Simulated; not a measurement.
# In2Hg2S8Li4, r2SCAN: a self-consistent calculation at fixed positions

Program: an electronic-structure code (development build), plane waves with its own PAW datasets. The cell is a slab in vacuum. It was generated, and needn't be a real material.

## Input

Lengths are in Å, energies in eV and positions fractional. Keys for the starting density, mixing and convergence are left out.

```yaml
crystal:
  lattice:
    - [8.220721, 0.0, 0.0]
    - [0.142663, -6.339456, 0.0]
    - [0.0, 0.0, 21.98077965]
  atoms:
    - { symbol: In, position: [0.498976, 0.80557, 0.39295958] }
    - { symbol: In, position: [0.000329, 0.287574, 0.60583021] }
    - { symbol: Hg, position: [0.489489, 0.301475, 0.61329852] }
    - { symbol: Hg, position: [0.009194, 0.825604, 0.38670148] }
    - { symbol: S, position: [0.484322, 0.185339, 0.3988237] }
    - { symbol: S, position: [0.986274, 0.681054, 0.60293762] }
    - { symbol: S, position: [0.508928, 0.683417, 0.61178371] }
    - { symbol: S, position: [0.993642, 0.195807, 0.39147381] }
    - { symbol: S, position: [0.266415, 0.688942, 0.44443192] }
    - { symbol: S, position: [0.236859, 0.169602, 0.55544221] }
    - { symbol: S, position: [0.742216, 0.695392, 0.45007486] }
    - { symbol: S, position: [0.764826, 0.188731, 0.55543849] }
    - { symbol: Li, position: [0.248596, 0.312905, 0.44781456] }
    - { symbol: Li, position: [0.256929, 0.791357, 0.55978408] }
    - { symbol: Li, position: [0.764173, 0.303194, 0.44338332] }
    - { symbol: Li, position: [0.722613, 0.811289, 0.55427669] }
kpoints:
  mp_grid: { grid: [3, 3, 1], shift: [0.5, 0.0, 0.0] }
magnetization:
  spin_polarized: false
scf:
  occupations: { method: fermi_dirac, width: 0.0285 }
  lower_state_search: "off"
hamiltonian:
  pseudopotentials: { kind: paw }
  xc: r2scan
efield:
  axis: 3
  dipole_correction: true
basis:
  ecutwfc: 500
```

## Result

- Free energy: -46952.2688 eV per cell, -2934.5168 eV per atom (its zero depends on the PAW datasets)
- Energy extrapolated to zero smearing: -46952.2315 eV per cell
- Valence electrons: 126
- k-points at the start of the run: 5
- Spin: not polarised

Electrons near each atom are the smooth valence density's integral over a sphere (radii in Å: In 1.40, Hg 1.40, S 1.32, Li 1.40). The spheres may overlap, only waves up to 11 Å⁻¹ are summed, and the values aren't ionic charges.

| Atom | Electrons |
|---|---|
| In 1 | 11.49 |
| In 2 | 11.52 |
| Hg 3 | 18.50 |
| Hg 4 | 18.53 |
| S 5 | 5.23 |
| S 6 | 5.17 |
| S 7 | 5.20 |
| S 8 | 5.23 |
| S 9 | 5.32 |
| S 10 | 5.33 |
| S 11 | 5.24 |
| S 12 | 5.32 |
| Li 13 | 2.81 |
| Li 14 | 2.73 |
| Li 15 | 2.77 |
| Li 16 | 2.88 |

Long-wave Fourier components of the smooth valence density, as its integral over the cell times exp(-iG·r), in electrons:

| h k l | d, Å | Re | Im |
|---|---|---|---|
| 0 0 1 | 21.981 | -102 | 0.35 |
| 0 0 2 | 10.990 | 43.0 | -0.47 |
| 1 0 0 | 8.219 | -0.17 | -1.93 |
| 1 0 1 | 7.698 | -0.55 | -8.36 |
| 1 0 -1 | 7.698 | 0.70 | 11.1 |
| 0 0 3 | 7.327 | 21.7 | 0.28 |
| 1 0 2 | 6.582 | 1.06 | 13.1 |
| 1 0 -2 | 6.582 | -0.82 | -13.2 |
| 0 1 0 | 6.340 | 3.69 | -1.19 |
| 0 1 1 | 6.091 | 22.0 | -13.0 |
| 0 1 -1 | 6.091 | -27.8 | 14.9 |
| 0 0 4 | 5.495 | -63.0 | 0.07 |
| 0 1 2 | 5.491 | -37.3 | 19.3 |
| 0 1 -2 | 5.491 | 39.1 | -19.9 |

This state isn't known to be the ground state.
